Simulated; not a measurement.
# CH3, a composed functional: a self-consistent calculation at fixed positions

Program: an electronic-structure code (development build), plane waves with its own PAW datasets. The system is an isolated atom, molecule or cluster in a periodic box.

## Input

Lengths are in Å, energies in eV and positions fractional. Keys for the starting density, mixing and convergence are left out.

```yaml
crystal:
  lattice:
    - [10.698955, 0.0, 0.0]
    - [0.0, 9.586279, 0.0]
    - [0.0, 0.0, 10.480921]
  atoms:
    - { symbol: C, position: [0.487446259, 0.525057468, 0.508987374], spin: 1.0 }
    - { symbol: H, position: [0.425914658, 0.479291357, 0.581247487] }
    - { symbol: H, position: [0.44794183, 0.474942532, 0.418752513] }
    - { symbol: H, position: [0.574085342, 0.48627879, 0.523954947] }
kpoints:
  mp_grid: { grid: [1, 1, 1], shift: [0, 0, 0] }
magnetization:
  spin_polarized: true
scf:
  occupations: { method: fermi_dirac }
hamiltonian:
  pseudopotentials: { kind: paw }
  xc: { exchange: pbe, correlation: pbe, exx: { coeff: 0.262 } }
basis:
  ecutwfc: 420
```

## Result

- Free energy: -296.9369 eV per cell, -74.2342 eV per atom (its zero depends on the PAW datasets)
- Valence electrons: 7
- k-points at the start of the run: 1
- Spin: collinear
- Total spin moment of the cell: about 1.0 μB

Electrons near each atom are the smooth valence density's integral over a sphere (radii in Å: C 1.06, H 0.66). The spheres may overlap, only waves up to 11 Å⁻¹ are summed, and the values aren't ionic charges. The spin moments are the program's own, from other spheres that don't overlap.

| Atom | Electrons | Spin moment, μB |
|---|---|---|
| C 1 | 4.21 | 0.15 |
| H 2 | 0.87 | 0.00 |
| H 3 | 0.81 | 0.00 |
| H 4 | 0.98 | 0.00 |

Long-wave Fourier components of the smooth valence density, as its integral over the cell times exp(-iG·r), in electrons:

| h k l | d, Å | Re | Im |
|---|---|---|---|
| 1 0 0 | 10.699 | -6.47 | -0.61 |
| 0 0 1 | 10.481 | -6.46 | 0.35 |
| 0 1 0 | 9.586 | -6.57 | 0.32 |
| 1 0 1 | 7.487 | 5.99 | 0.20 |
| 1 0 -1 | 7.487 | 5.96 | 0.82 |
| 1 1 0 | 7.140 | 6.07 | 0.26 |
| 1 -1 0 | 7.140 | 6.08 | 0.89 |
| 0 1 1 | 7.074 | 6.03 | -0.65 |
| 0 1 -1 | 7.074 | 6.10 | 0.02 |
| 1 1 1 | 5.901 | -5.59 | 0.13 |
| 1 1 -1 | 5.901 | -5.63 | -0.46 |
| 1 -1 1 | 5.901 | -5.66 | -0.50 |
| 1 -1 -1 | 5.901 | -5.56 | -1.08 |
| 2 0 0 | 5.349 | 5.09 | 1.05 |

This state isn't known to be the ground state.
